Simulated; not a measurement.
# Se4Gd2Ag2, PBE: a self-consistent calculation at fixed positions

Program: an electronic-structure code (development build), plane waves with its own PAW datasets. The cell matches entry 1509364 of the Crystallography Open Database, at 1.048 times its volume per atom.

## Input

Lengths are in Å, energies in eV and positions fractional. Keys for the starting density, mixing and convergence are left out.

```yaml
crystal:
  lattice:
    - [0.0, 8.136468, 0.0]
    - [8.136468, 0.0, 0.0]
    - [4.068234, 4.068234, -6.323285]
  atoms:
    - { symbol: Se, position: [0.77, 0.77, 0.46] }
    - { symbol: Se, position: [0.52, 0.02, 0.96] }
    - { symbol: Gd, position: [0.0, 0.0, 0.0] }
    - { symbol: Gd, position: [0.75, 0.25, 0.5] }
    - { symbol: Ag, position: [0.54, 0.54, 0.92] }
    - { symbol: Ag, position: [0.29, 0.79, 0.42] }
    - { symbol: Se, position: [0.23, 0.23, 0.54] }
    - { symbol: Se, position: [0.98, 0.48, 0.04] }
kpoints:
  mp_grid: { grid: [3, 3, 3], shift: [0.0, 0.0, 0.5] }
magnetization:
  spin_polarized: false
scf:
  occupations: { method: fermi_dirac }
  lower_state_search: "off"
hamiltonian:
  pseudopotentials: { kind: paw }
  xc: pbe
basis:
  ecutwfc: 420
```

## Result

- Free energy: -55708.3983 eV per cell, -6963.5498 eV per atom (its zero depends on the PAW datasets)
- Energy extrapolated to zero smearing: -55707.4559 eV per cell
- Valence electrons: 138
- k-points at the start of the run: 6
- Spin: not polarised

Electrons near each atom are the smooth valence density's integral over a sphere (radii in Å: Se 1.40, Gd 1.40, Ag 1.40). The spheres may overlap, only waves up to 11 Å⁻¹ are summed, and the values aren't ionic charges.

| Atom | Electrons |
|---|---|
| Se 1 | 14.80 |
| Se 2 | 14.80 |
| Gd 3 | 15.64 |
| Gd 4 | 15.64 |
| Ag 5 | 17.68 |
| Ag 6 | 17.68 |
| Se 7 | 14.77 |
| Se 8 | 14.77 |

Long-wave Fourier components of the smooth valence density, as its integral over the cell times exp(-iG·r), in electrons:

| h k l | d, Å | Re | Im |
|---|---|---|---|
| 0 1 0 | 6.843 | 6.78 | 1.79 |
| 0 1 1 | 6.843 | 6.78 | -1.79 |
| 1 0 0 | 6.843 | -1.79 | 6.78 |
| 1 0 1 | 6.843 | -1.79 | -6.78 |
| 1 1 0 | 4.255 | 2.13 | -14.8 |
| 1 1 2 | 4.255 | 2.13 | 14.8 |
| 1 -1 1 | 4.255 | 2.13 | 14.8 |
| 1 -1 -1 | 4.255 | 2.13 | -14.8 |
| 0 2 1 | 4.068 | 107 | 0.00 |
| 2 0 1 | 4.068 | 107 | 0.00 |
| 0 1 2 | 3.743 | -17.4 | -2.30 |
| 0 1 -1 | 3.743 | -17.4 | 2.30 |
| 1 0 2 | 3.743 | 2.30 | -17.4 |
| 1 0 -1 | 3.743 | 2.30 | 17.4 |

This state isn't known to be the ground state.
